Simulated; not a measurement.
# CaInB2F6, a composed functional: a self-consistent calculation at fixed positions

Program: an electronic-structure code (development build), plane waves with its own PAW datasets. The cell is a known structure type with other elements put in, at an estimated volume, with no exact symmetry. It was generated, and needn't be a real material.

## Input

Lengths are in Å, energies in eV and positions fractional. Keys for the starting density, mixing and convergence are left out.

```yaml
crystal:
  lattice:
    - [2.59218, 4.541461, -0.02097723]
    - [-2.51682149, 4.49795193, 0.06960925]
    - [-2.6418883, 1.51578945, 5.76093026]
  atoms:
    - { symbol: Ca, position: [0.968062, 0.026678, 0.947473] }
    - { symbol: In, position: [0.543317, 0.97615, 0.506692] }
    - { symbol: B, position: [0.24251, 0.516609, 0.714302] }
    - { symbol: B, position: [0.75146, 0.507757, 0.269835] }
    - { symbol: F, position: [0.50912, 0.255705, 0.701947] }
    - { symbol: F, position: [0.291836, 0.80153, 0.7119] }
    - { symbol: F, position: [0.94905, 0.50913, 0.74515] }
    - { symbol: F, position: [0.519431, 0.811202, 0.257631] }
    - { symbol: F, position: [0.693635, 0.253205, 0.273901] }
    - { symbol: F, position: [0.070392, 0.45986, 0.299668] }
kpoints:
  mp_grid: { grid: [4, 5, 3], shift: [0.0, 0.0, 0.5] }
magnetization:
  spin_polarized: false
scf:
  occupations: { method: fermi_dirac, width: 0.0173 }
  lower_state_search: "off"
hamiltonian:
  pseudopotentials: { kind: paw }
  xc: { exchange: b88, correlation: pbe }
basis:
  ecutwfc: 420
```

## Result

- Free energy: -12604.8314 eV per cell, -1260.4831 eV per atom (its zero depends on the PAW datasets)
- Energy extrapolated to zero smearing: -12604.8250 eV per cell
- Valence electrons: 71
- k-points at the start of the run: 31
- Spin: not polarised

Electrons near each atom are the smooth valence density's integral over a sphere (radii in Å: Ca 1.40, In 1.40, B 1.15, F 0.96). The spheres may overlap, only waves up to 11 Å⁻¹ are summed, and the values aren't ionic charges.

| Atom | Electrons |
|---|---|
| Ca 1 | 8.44 |
| In 2 | 11.79 |
| B 3 | 3.96 |
| B 4 | 4.38 |
| F 5 | 6.87 |
| F 6 | 6.76 |
| F 7 | 6.80 |
| F 8 | 6.86 |
| F 9 | 6.80 |
| F 10 | 6.75 |

Long-wave Fourier components of the smooth valence density, as its integral over the cell times exp(-iG·r), in electrons:

| h k l | d, Å | Re | Im |
|---|---|---|---|
| 0 0 1 | 5.705 | -10.9 | 2.99 |
| 1 1 0 | 4.357 | -6.04 | 0.43 |
| 0 1 1 | 4.311 | -2.75 | 0.64 |
| 1 0 0 | 4.306 | -6.70 | 4.18 |
| 1 1 1 | 4.015 | 8.80 | 2.12 |
| 1 0 -1 | 4.010 | 5.83 | -3.00 |
| 0 1 0 | 3.866 | 4.17 | -1.27 |
| 0 1 2 | 3.129 | 22.9 | 0.94 |
| 1 1 -1 | 3.090 | 18.2 | -6.20 |
| 1 0 1 | 3.055 | 21.8 | 2.94 |
| 0 0 2 | 2.852 | -18.9 | 1.93 |
| 1 0 -2 | 2.753 | 4.04 | -6.90 |
| 1 1 2 | 2.743 | 1.22 | 2.94 |
| 0 1 -1 | 2.659 | 0.86 | -1.83 |

This state isn't known to be the ground state.
